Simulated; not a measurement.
# Sm4Pt4Si3, PBE: a self-consistent calculation at fixed positions

Program: an electronic-structure code (development build), plane waves with its own PAW datasets. The cell is a crystal's, with a point defect. It was generated, and needn't be a real material.

## Input

Lengths are in Å, energies in eV and positions fractional. Keys for the starting density, mixing and convergence are left out.

```yaml
crystal:
  lattice:
    - [7.115219, 0.007748, -0.014603]
    - [0.004718, 4.389623, 0.044787]
    - [-0.015413, 0.07762, 7.458698]
  atoms:
    - { symbol: Sm, position: [0.987246, 0.243775, 0.673154] }
    - { symbol: Sm, position: [0.485647, 0.739367, 0.181635] }
    - { symbol: Sm, position: [0.49935, 0.271588, 0.837079] }
    - { symbol: Sm, position: [0.997835, 0.7682, 0.338289] }
    - { symbol: Pt, position: [0.215289, 0.254658, 0.148204] }
    - { symbol: Pt, position: [0.273494, 0.770819, 0.640429] }
    - { symbol: Pt, position: [0.677253, 0.257275, 0.327558] }
    - { symbol: Pt, position: [0.798133, 0.76584, 0.847616] }
    - { symbol: Si, position: [0.212983, 0.767777, 0.896176] }
    - { symbol: Si, position: [0.827671, 0.232189, 0.103863] }
    - { symbol: Si, position: [0.688942, 0.754363, 0.568722] }
kpoints:
  mp_grid: { grid: [3, 4, 3], shift: [0.0, 0.0, 0.5] }
magnetization:
  spin_polarized: false
scf:
  occupations: { method: fermi_dirac }
  lower_state_search: "off"
hamiltonian:
  pseudopotentials: { kind: paw }
  xc: pbe
basis:
  ecutwfc: 420
```

## Result

- Free energy: -84965.5345 eV per cell, -7724.1395 eV per atom (its zero depends on the PAW datasets)
- Energy extrapolated to zero smearing: -84964.0649 eV per cell
- Valence electrons: 148
- k-points at the start of the run: 19
- Spin: not polarised

Electrons near each atom are the smooth valence density's integral over a sphere (radii in Å: Sm 1.40, Pt 1.40, Si 1.40). The spheres may overlap, only waves up to 11 Å⁻¹ are summed, and the values aren't ionic charges.

| Atom | Electrons |
|---|---|
| Sm 1 | 13.81 |
| Sm 2 | 13.87 |
| Sm 3 | 13.77 |
| Sm 4 | 13.82 |
| Pt 5 | 16.92 |
| Pt 6 | 17.33 |
| Pt 7 | 17.34 |
| Pt 8 | 17.14 |
| Si 9 | 4.32 |
| Si 10 | 4.15 |
| Si 11 | 3.59 |

Long-wave Fourier components of the smooth valence density, as its integral over the cell times exp(-iG·r), in electrons:

| h k l | d, Å | Re | Im |
|---|---|---|---|
| 0 0 1 | 7.457 | 2.62 | -0.53 |
| 1 0 0 | 7.115 | -0.18 | 0.81 |
| 1 0 -1 | 5.159 | -12.9 | -6.36 |
| 1 0 1 | 5.137 | -12.7 | 4.66 |
| 0 1 0 | 4.389 | 2.19 | 2.06 |
| 0 1 1 | 3.817 | -10.8 | -3.80 |
| 0 1 -1 | 3.749 | 6.97 | -7.69 |
| 1 1 0 | 3.739 | 6.68 | 3.28 |
| 1 -1 0 | 3.732 | 1.66 | -4.17 |
| 0 0 2 | 3.729 | -38.0 | -1.41 |
| 2 0 0 | 3.558 | -4.93 | -1.04 |
| 1 -1 -1 | 3.364 | 23.1 | 1.75 |
| 1 1 1 | 3.363 | -21.2 | 0.75 |
| 1 1 -1 | 3.322 | -22.6 | 2.55 |

This state isn't known to be the ground state.
